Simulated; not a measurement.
# Na4Ag2Sb2, revPBE: a self-consistent calculation at fixed positions

Program: an electronic-structure code (development build), plane waves with its own PAW datasets. The cell is strained, with displaced atoms. It was generated, and needn't be a real material.

## Input

Lengths are in Å, energies in eV and positions fractional. Keys for the starting density, mixing and convergence are left out.

```yaml
crystal:
  lattice:
    - [4.558608, 3.883616, 0.008457]
    - [4.563228, -3.889048, -0.003826]
    - [-0.002877, -0.008972, -5.660228]
  atoms:
    - { symbol: Na, position: [0.695063, 0.961192, 0.78355] }
    - { symbol: Na, position: [0.330652, 0.032047, 0.226337] }
    - { symbol: Na, position: [0.958971, 0.654214, 0.251952] }
    - { symbol: Na, position: [0.035373, 0.343084, 0.788802] }
    - { symbol: Ag, position: [0.531305, 0.507252, 0.975342] }
    - { symbol: Ag, position: [0.493407, 0.527268, 0.505585] }
    - { symbol: Sb, position: [0.228162, 0.769482, 0.735057] }
    - { symbol: Sb, position: [0.801725, 0.224265, 0.268859] }
kpoints:
  mp_grid: { grid: [3, 3, 3], shift: [0.0, 0.0, 0.5] }
magnetization:
  spin_polarized: false
scf:
  occupations: { method: fermi_dirac }
  lower_state_search: "off"
hamiltonian:
  pseudopotentials: { kind: paw }
  xc: revpbe
basis:
  ecutwfc: 420
```

## Result

- Free energy: -34129.4047 eV per cell, -4266.1756 eV per atom (its zero depends on the PAW datasets)
- Energy extrapolated to zero smearing: -34129.4035 eV per cell
- Valence electrons: 104
- k-points at the start of the run: 14
- Spin: not polarised

Electrons near each atom are the smooth valence density's integral over a sphere (radii in Å: Na 1.40, Ag 1.40, Sb 1.40). The spheres may overlap, only waves up to 11 Å⁻¹ are summed, and the values aren't ionic charges.

| Atom | Electrons |
|---|---|
| Na 1 | 8.25 |
| Na 2 | 8.25 |
| Na 3 | 8.29 |
| Na 4 | 8.28 |
| Ag 5 | 18.18 |
| Ag 6 | 18.28 |
| Sb 7 | 13.38 |
| Sb 8 | 13.22 |

Long-wave Fourier components of the smooth valence density, as the integral over the cell of the density times exp(-iG·r), in electrons:

| h k l | d, Å | Re | Im |
|---|---|---|---|
| 0 1 0 | 5.920 | -23.2 | 3.97 |
| 1 0 0 | 5.913 | -18.6 | 2.88 |
| 0 0 1 | 5.660 | 1.79 | 2.87 |
| 1 1 0 | 4.561 | 33.7 | -7.32 |
| 1 0 -1 | 4.095 | -10.8 | 7.30 |
| 0 1 1 | 4.095 | -11.9 | -6.24 |
| 0 1 -1 | 4.087 | 14.4 | 0.17 |
| 1 0 1 | 4.082 | 11.7 | -0.45 |
| 1 -1 0 | 3.886 | 0.93 | 3.44 |
| 1 1 -1 | 3.553 | -2.29 | -6.02 |
| 1 1 1 | 3.550 | -8.10 | 1.74 |
| 1 -1 -1 | 3.209 | 19.4 | -5.97 |
| 1 -1 1 | 3.199 | -17.8 | 0.02 |
| 0 2 0 | 2.960 | 14.4 | -5.58 |

This state isn't known to be the ground state.
